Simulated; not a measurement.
# Pd4Ta2, r2SCAN: a self-consistent calculation at fixed positions

Program: an electronic-structure code (development build), plane waves with its own PAW datasets. The cell is strained, with displaced atoms. It was generated, and needn't be a real material.

## Input

Lengths are in Å, energies in eV and positions fractional. Keys for the starting density, mixing and convergence are left out.

```yaml
crystal:
  lattice:
    - [2.96826, -0.000946, 3.87597]
    - [2.955974, 0.000308, -3.866583]
    - [1.477525, 4.293218, -1.933986]
  atoms:
    - { symbol: Pd, position: [0.507387, 0.153868, 0.677954] }
    - { symbol: Pd, position: [0.998863, 0.653252, 0.668437] }
    - { symbol: Pd, position: [0.003, 0.350605, 0.307725] }
    - { symbol: Pd, position: [0.509056, 0.833031, 0.310038] }
    - { symbol: Ta, position: [0.005602, 0.018983, 0.002327] }
    - { symbol: Ta, position: [0.486119, 0.501245, 0.990287] }
kpoints:
  mp_grid: { grid: [4, 5, 4], shift: [0.5, 0.0, 0.0] }
magnetization:
  spin_polarized: false
scf:
  occupations: { method: fermi_dirac }
  lower_state_search: "off"
hamiltonian:
  pseudopotentials: { kind: paw }
  xc: r2scan
basis:
  ecutwfc: 500
```

## Result

- Free energy: -47834.0700 eV per cell, -7972.3450 eV per atom (its zero depends on the PAW datasets)
- Energy extrapolated to zero smearing: -47834.0184 eV per cell
- Valence electrons: 98
- k-points at the start of the run: 40
- Spin: not polarised

Electrons near each atom are the smooth valence density's integral over a sphere (radii in Å: Pd 1.40, Ta 1.40). The spheres may overlap, only waves up to 11 Å⁻¹ are summed, and the values aren't ionic charges.

| Atom | Electrons |
|---|---|
| Pd 1 | 17.45 |
| Pd 2 | 17.46 |
| Pd 3 | 17.46 |
| Pd 4 | 17.47 |
| Ta 5 | 11.09 |
| Ta 6 | 11.08 |

Long-wave Fourier components of the smooth valence density, as the integral over the cell of the density times exp(-iG·r), in electrons:

| h k l | d, Å | Re | Im |
|---|---|---|---|
| 1 0 0 | 4.712 | 0.07 | 0.18 |
| 0 0 1 | 4.293 | -5.72 | -0.93 |
| 0 1 1 | 4.121 | 1.84 | -1.28 |
| 0 1 0 | 4.121 | -1.42 | -0.17 |
| 1 -1 -1 | 3.530 | -12.3 | 3.87 |
| 1 -1 0 | 3.529 | -13.3 | 2.59 |
| 1 0 -1 | 3.174 | -0.34 | -0.39 |
| 1 0 1 | 3.173 | -0.57 | -2.26 |
| 1 1 0 | 2.800 | -13.2 | -0.08 |
| 1 1 1 | 2.800 | -11.1 | -1.11 |
| 0 1 2 | 2.444 | 0.18 | -0.86 |
| 0 1 -1 | 2.444 | -0.21 | -1.89 |
| 1 -2 -1 | 2.363 | 0.07 | 2.92 |
| 2 0 0 | 2.356 | 45.7 | -1.63 |

This state isn't known to be the ground state.
